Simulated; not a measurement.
# Cl8K2, r2SCAN: a self-consistent calculation at fixed positions

Program: an electronic-structure code (development build), plane waves with its own PAW datasets. The cell is a known structure type with other elements put in, then strained and with its atoms displaced. It was generated, and needn't be a real material.

## Input

Lengths are in Å, energies in eV and positions fractional. Keys for the starting density, mixing and convergence are left out.

```yaml
crystal:
  lattice:
    - [-4.364844, 4.347046, 3.897014]
    - [4.36617, -4.362507, 3.915631]
    - [4.337295, 4.334958, -3.91416]
  atoms:
    - { symbol: Cl, position: [0.365783, 0.806983, 0.541427] }
    - { symbol: Cl, position: [0.776039, 0.717565, 0.43223] }
    - { symbol: Cl, position: [0.749926, 0.851001, 0.970926] }
    - { symbol: Cl, position: [0.806826, 0.374272, 0.060932] }
    - { symbol: Cl, position: [0.614936, 0.176782, 0.451793] }
    - { symbol: Cl, position: [0.181283, 0.629715, 0.931423] }
    - { symbol: Cl, position: [0.23956, 0.191359, 0.044519] }
    - { symbol: Cl, position: [0.206524, 0.260738, 0.559065] }
    - { symbol: K, position: [0.097163, 0.834614, 0.237422] }
    - { symbol: K, position: [0.86082, 0.111879, 0.735598] }
kpoints:
  mp_grid: { grid: [3, 3, 3], shift: [0.0, 0.0, 0.5] }
magnetization:
  spin_polarized: false
scf:
  occupations: { method: fermi_dirac, width: 0.0233 }
  lower_state_search: "off"
hamiltonian:
  pseudopotentials: { kind: paw }
  xc: r2scan
basis:
  ecutwfc: 500
```

## Result

- Free energy: -11753.9164 eV per cell, -1175.3916 eV per atom (its zero depends on the PAW datasets)
- Energy extrapolated to zero smearing: -11753.8925 eV per cell
- Valence electrons: 74
- k-points at the start of the run: 14
- Spin: not polarised

Electrons near each atom are the smooth valence density's integral over a sphere (radii in Å: Cl 1.28, K 1.40). The spheres may overlap, only waves up to 11 Å⁻¹ are summed, and the values aren't ionic charges.

| Atom | Electrons |
|---|---|
| Cl 1 | 5.97 |
| Cl 2 | 5.96 |
| Cl 3 | 5.95 |
| Cl 4 | 5.98 |
| Cl 5 | 5.96 |
| Cl 6 | 5.96 |
| Cl 7 | 5.93 |
| Cl 8 | 5.94 |
| K 9 | 8.01 |
| K 10 | 8.01 |

Long-wave Fourier components of the smooth valence density, as its integral over the cell times exp(-iG·r), in electrons:

| h k l | d, Å | Re | Im |
|---|---|---|---|
| 1 -1 0 | 6.166 | -1.09 | 0.97 |
| 0 0 1 | 6.127 | 0.03 | -0.84 |
| 0 1 -1 | 5.819 | -12.2 | -1.62 |
| 0 1 0 | 5.815 | 9.86 | 1.09 |
| 1 0 -1 | 5.813 | 11.7 | 0.76 |
| 1 0 0 | 5.796 | 9.93 | 1.26 |
| 1 -1 -1 | 4.352 | 17.7 | 0.47 |
| 1 -1 1 | 4.341 | -17.4 | -0.36 |
| 1 1 -1 | 3.906 | 0.96 | 0.26 |
| 1 -2 0 | 3.492 | 0.88 | 4.60 |
| 1 -2 1 | 3.490 | 4.72 | 3.18 |
| 2 -1 -1 | 3.487 | -3.48 | -0.51 |
| 2 -1 0 | 3.480 | 0.28 | -0.74 |
| 1 0 -2 | 3.477 | -2.86 | 0.82 |

This state isn't known to be the ground state.
